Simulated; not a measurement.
# SmPb, a composed functional: a self-consistent calculation at fixed positions

Program: an electronic-structure code (development build), plane waves with its own PAW datasets. The cell is a known structure type with other elements put in, then strained and with its atoms displaced. It was generated, and needn't be a real material.

## Input

Lengths are in Å, energies in eV and positions fractional. Keys for the starting density, mixing and convergence are left out.

```yaml
crystal:
  lattice:
    - [3.948855, -0.007646, 0.000565]
    - [-0.007646, 3.977089, 0.002821]
    - [0.000565, 0.002821, 3.990483]
  atoms:
    - { symbol: Sm, position: [0.894227, 0.945438, 0.957875] }
    - { symbol: Pb, position: [0.508794, 0.490848, 0.472727] }
kpoints:
  mp_grid: { grid: [5, 5, 5], shift: [0.5, 0.5, 0.0] }
magnetization:
  spin_polarized: false
scf:
  occupations: { method: fermi_dirac }
  lower_state_search: "off"
hamiltonian:
  pseudopotentials: { kind: paw }
  xc:
    exchange: { pbe: { weight: 1.0, kappa: 0.67, mu: 0.1155 } }
    correlation: pbe
basis:
  ecutwfc: 420
```

## Result

- Free energy: -19840.7418 eV per cell, -9920.3709 eV per atom (its zero depends on the PAW datasets)
- Energy extrapolated to zero smearing: -19840.3250 eV per cell
- Valence electrons: 30
- k-points at the start of the run: 63
- Spin: not polarised

Electrons near each atom are the smooth valence density's integral over a sphere (radii in Å: Sm 1.40, Pb 1.40). The spheres may overlap, only waves up to 11 Å⁻¹ are summed, and the values aren't ionic charges.

| Atom | Electrons |
|---|---|
| Sm 1 | 13.69 |
| Pb 2 | 12.12 |

Long-wave Fourier components of the smooth valence density, as its integral over the cell times exp(-iG·r), in electrons:

| h k l | d, Å | Re | Im |
|---|---|---|---|
| 0 0 1 | 3.990 | 1.02 | 1.21 |
| 0 1 0 | 3.977 | 0.63 | 3.12 |
| 1 0 0 | 3.949 | -1.07 | 7.24 |
| 0 1 1 | 2.819 | 13.4 | 6.21 |
| 0 1 -1 | 2.815 | 15.0 | -0.15 |
| 1 -1 0 | 2.808 | 14.6 | 1.79 |
| 1 0 1 | 2.807 | 11.7 | 7.29 |
| 1 0 -1 | 2.806 | 14.2 | 1.61 |
| 1 1 0 | 2.797 | 11.2 | 6.83 |
| 1 -1 -1 | 2.297 | 1.37 | 1.84 |
| 1 -1 1 | 2.295 | 0.12 | 3.25 |
| 1 1 1 | 2.292 | -3.25 | 5.24 |
| 1 1 -1 | 2.289 | -0.42 | 5.21 |
| 0 0 2 | 1.995 | 8.37 | 4.00 |

This state isn't known to be the ground state.
